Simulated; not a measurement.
# Be2Co2, PBE: a self-consistent calculation at fixed positions

Program: an electronic-structure code (development build), plane waves with its own PAW datasets. The cell is a known structure type with other elements put in, at an estimated volume, with no exact symmetry. It was generated, and needn't be a real material.

## Input

Lengths are in Å, energies in eV and positions fractional. Keys for the starting density, mixing and convergence are left out.

```yaml
crystal:
  lattice:
    - [2.646694, -0.014282, -2.666]
    - [-0.010188, 2.6048, 0.004094]
    - [2.622717, -0.006095, 2.642023]
  atoms:
    - { symbol: Be, position: [0.044719, 0.979639, 0.950899] }
    - { symbol: Be, position: [0.482318, 0.009224, 0.475528] }
    - { symbol: Co, position: [0.984972, 0.484591, 0.518688], spin: 2.41, spin_axis: [0.0, 0.0, 1.0] }
    - { symbol: Co, position: [0.559076, 0.479324, 0.993981], spin: 2.41, spin_axis: [0.75422, 0.0, -0.65662] }
kpoints:
  mp_grid: { grid: [5, 7, 5], shift: [0.0, 0.5, 0.5] }
magnetization:
  noncollinear: true
  spin_orbit: false
scf:
  occupations: { method: fermi_dirac }
hamiltonian:
  pseudopotentials: { kind: paw }
  xc: pbe
basis:
  ecutwfc: 420
```

## Result

The moments were held by a constraint that the input above leaves out: spin_locking {"lock_directions": true}.

- Free energy: -10438.6750 eV per cell, -2609.6688 eV per atom (its zero depends on the PAW datasets)
- Energy extrapolated to zero smearing: -10438.5970 eV per cell
- Valence electrons: 38
- k-points at the start of the run: 88
- Spin: spinor wavefunctions
- Total spin moment of the cell: about (0.1, 0.0, -0.1) μB

Electrons near each atom are the smooth valence density's integral over a sphere (radii in Å: Be 1.31, Co 1.39). The spheres may overlap, only waves up to 11 Å⁻¹ are summed, and the values aren't ionic charges. The spin moments are the program's own, under a smooth weight round each atom that overlaps its neighbours', so an atom can show some of a neighbour's spin and they needn't add up to the total.

| Atom | Electrons | Spin moment (x, y, z), μB |
|---|---|---|
| Be 1 | 2.65 | 0.00, 0.00, 0.00 |
| Be 2 | 2.48 | 0.00, 0.00, 0.00 |
| Co 3 | 17.15 | 0.01, 0.00, -0.01 |
| Co 4 | 17.09 | 0.10, 0.00, -0.09 |

Long-wave Fourier components of the smooth valence density, as its integral over the cell times exp(-iG·r), in electrons:

| h k l | d, Å | Re | Im |
|---|---|---|---|
| 1 0 0 | 3.756 | 0.86 | 5.99 |
| 0 0 1 | 3.723 | 0.05 | 2.33 |
| 1 0 -1 | 2.654 | -21.5 | 1.90 |
| 1 0 1 | 2.635 | -21.9 | 4.29 |
| 0 1 0 | 2.605 | -22.3 | -2.62 |
| 1 -1 0 | 2.148 | -1.26 | -4.94 |
| 0 1 -1 | 2.138 | -0.19 | 1.23 |
| 1 1 0 | 2.133 | -0.11 | -4.34 |
| 0 1 1 | 2.131 | 0.12 | -1.84 |
| 2 0 0 | 1.878 | 15.5 | -4.40 |
| 1 -1 -1 | 1.862 | 16.5 | -3.56 |
| 0 0 2 | 1.861 | 17.5 | -1.38 |
| 1 -1 1 | 1.859 | 16.8 | -5.03 |
| 1 1 -1 | 1.856 | 17.0 | 0.24 |
